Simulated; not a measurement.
# Cu2O4H4Ta2GaAg, PBEsol: a self-consistent calculation at fixed positions

Program: an electronic-structure code (development build), plane waves with its own PAW datasets. The cell is a stack of two films. It was generated, and needn't be a real material.

## Input

Lengths are in Å, energies in eV and positions fractional. Keys for the starting density, mixing and convergence are left out.

```yaml
crystal:
  lattice:
    - [3.878579, -0.036572, -0.039669]
    - [1.984114, -4.66955, -0.097094]
    - [-0.100807, 0.160184, 9.460387]
  atoms:
    - { symbol: Cu, position: [0.710528, 0.851536, 0.328824] }
    - { symbol: Cu, position: [0.342937, 0.583072, 0.095216] }
    - { symbol: O, position: [0.079739, 0.107633, 0.334616] }
    - { symbol: O, position: [0.973491, 0.341664, 0.096307] }
    - { symbol: O, position: [0.323217, 0.621228, 0.306936] }
    - { symbol: O, position: [0.724501, 0.824988, 0.068596] }
    - { symbol: H, position: [0.0285, 0.21074, 0.408177] }
    - { symbol: H, position: [0.013728, 0.230866, 0.170675] }
    - { symbol: H, position: [0.426542, 0.421212, 0.305763] }
    - { symbol: H, position: [0.616567, 0.024765, 0.066406] }
    - { symbol: Ta, position: [0.129748, 0.563396, 0.885985] }
    - { symbol: Ta, position: [0.464915, 0.897462, 0.677728] }
    - { symbol: Ga, position: [0.128497, 0.566496, 0.571882] }
    - { symbol: Ag, position: [0.807174, 0.229778, 0.78284] }
kpoints:
  mp_grid: { grid: [5, 4, 2], shift: [0.5, 0.0, 0.0] }
magnetization:
  spin_polarized: false
scf:
  occupations: { method: fermi_dirac, width: 0.0148 }
  lower_state_search: "off"
hamiltonian:
  pseudopotentials: { kind: paw }
  xc: pbesol
basis:
  ecutwfc: 420
```

## Result

- Free energy: -46350.5809 eV per cell, -3310.7558 eV per atom (its zero depends on the PAW datasets)
- Energy extrapolated to zero smearing: -46350.5749 eV per cell
- Valence electrons: 124
- k-points at the start of the run: 22
- Spin: not polarised

Electrons near each atom are the smooth valence density's integral over a sphere (radii in Å: Cu 1.40, O 0.95, H 0.66, Ta 1.40, Ga 1.40, Ag 1.40). The spheres may overlap, only waves up to 11 Å⁻¹ are summed, and the values aren't ionic charges.

| Atom | Electrons |
|---|---|
| Cu 1 | 18.13 |
| Cu 2 | 18.89 |
| O 3 | 5.89 |
| O 4 | 5.83 |
| O 5 | 5.83 |
| O 6 | 5.78 |
| H 7 | 1.50 |
| H 8 | 1.29 |
| H 9 | 1.16 |
| H 10 | 1.15 |
| Ta 11 | 11.14 |
| Ta 12 | 10.99 |
| Ga 13 | 11.92 |
| Ag 14 | 18.35 |

Long-wave Fourier components of the smooth valence density, as its integral over the cell times exp(-iG·r), in electrons:

| h k l | d, Å | Re | Im |
|---|---|---|---|
| 0 0 1 | 9.455 | 8.06 | -3.60 |
| 0 0 2 | 4.728 | -17.0 | -2.71 |
| 0 1 0 | 4.649 | -13.4 | 18.6 |
| 0 1 -1 | 4.228 | -37.2 | -3.90 |
| 0 1 1 | 4.118 | 3.97 | -6.12 |
| 1 1 0 | 3.603 | 2.07 | 14.1 |
| 1 0 0 | 3.555 | 3.62 | -0.25 |
| 1 1 -1 | 3.403 | 11.0 | -5.72 |
| 0 1 -2 | 3.371 | -25.2 | -8.28 |
| 1 0 -1 | 3.334 | 0.44 | -12.2 |
| 1 1 1 | 3.331 | 19.0 | 8.79 |
| 1 0 1 | 3.321 | -4.34 | 4.17 |
| 0 1 2 | 3.261 | -12.9 | 26.2 |
| 0 0 3 | 3.152 | 14.1 | -18.2 |

This state isn't known to be the ground state.
